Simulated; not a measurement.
# FeSnCu2S4, r2SCAN: a self-consistent calculation at fixed positions

Program: an electronic-structure code (development build), plane waves with its own PAW datasets. The cell is a slab in vacuum. It was generated, and needn't be a real material.

## Input

Lengths are in Å, energies in eV and positions fractional. Keys for the starting density, mixing and convergence are left out.

```yaml
crystal:
  lattice:
    - [5.559247, 0.0, 0.0]
    - [2.78163, 6.141731, 0.0]
    - [0.0, 0.0, 21.17529339]
  atoms:
    - { symbol: Fe, position: [0.862644, 0.171807, 0.50314905], spin: 4.0 }
    - { symbol: Sn, position: [0.322437, 0.371117, 0.5985888] }
    - { symbol: Cu, position: [0.502614, 0.79257, 0.53975023], spin: 1.0 }
    - { symbol: Cu, position: [0.252572, 0.528664, 0.43333782], spin: 1.0 }
    - { symbol: S, position: [0.235007, 0.106371, 0.57809795] }
    - { symbol: S, position: [0.094712, 0.279429, 0.4014112] }
    - { symbol: S, position: [0.834168, 0.884707, 0.46088261] }
    - { symbol: S, position: [0.542057, 0.48394, 0.51574392] }
kpoints:
  mp_grid: { grid: [4, 3, 1], shift: [0.0, 0.5, 0.0] }
magnetization:
  spin_polarized: true
scf:
  occupations: { method: fermi_dirac }
hamiltonian:
  pseudopotentials: { kind: paw }
  xc: r2scan
efield:
  axis: 3
  dipole_correction: true
basis:
  ecutwfc: 500
```

## Result

- Free energy: -27407.5710 eV per cell, -3425.9464 eV per atom (its zero depends on the PAW datasets)
- Energy extrapolated to zero smearing: -27407.5421 eV per cell
- Valence electrons: 92
- k-points at the start of the run: 7
- Spin: collinear
- Total spin moment of the cell: about 5.9 μB

Electrons near each atom are the smooth valence density's integral over a sphere (radii in Å: Fe 1.40, Sn 1.40, Cu 1.40, S 1.32). The spheres may overlap, only waves up to 11 Å⁻¹ are summed, and the values aren't ionic charges. The spin moments are the program's own, from other spheres that don't overlap.

| Atom | Electrons | Spin moment, μB |
|---|---|---|
| Fe 1 | 15.39 | 3.38 |
| Sn 2 | 12.50 | 0.01 |
| Cu 3 | 18.67 | 0.08 |
| Cu 4 | 18.29 | 0.23 |
| S 5 | 5.72 | 0.05 |
| S 6 | 5.00 | 0.62 |
| S 7 | 5.24 | 0.25 |
| S 8 | 5.76 | 0.09 |

Long-wave Fourier components of the smooth valence density, as the integral over the cell of the density times exp(-iG·r), in electrons:

| h k l | d, Å | Re | Im |
|---|---|---|---|
| 0 0 1 | 21.175 | -84.2 | 3.75 |
| 0 0 2 | 10.588 | 63.7 | -5.94 |
| 0 0 3 | 7.058 | -37.7 | 6.02 |
| 0 1 0 | 6.142 | -12.2 | -6.28 |
| 0 1 1 | 5.899 | 11.3 | 8.59 |
| 0 1 -1 | 5.899 | 7.91 | -0.25 |
| 0 1 2 | 5.313 | -5.04 | -7.90 |
| 0 1 -2 | 5.313 | -0.80 | 9.64 |
| 0 0 4 | 5.294 | 14.1 | -4.69 |
| 1 1 0 | 5.065 | 6.05 | 4.55 |
| 1 0 0 | 5.064 | -11.0 | -18.2 |
| 1 1 1 | 4.926 | -1.55 | -5.62 |
| 1 1 -1 | 4.926 | -13.4 | 0.49 |
| 1 0 1 | 4.925 | 10.5 | 4.26 |

This state isn't known to be the ground state.
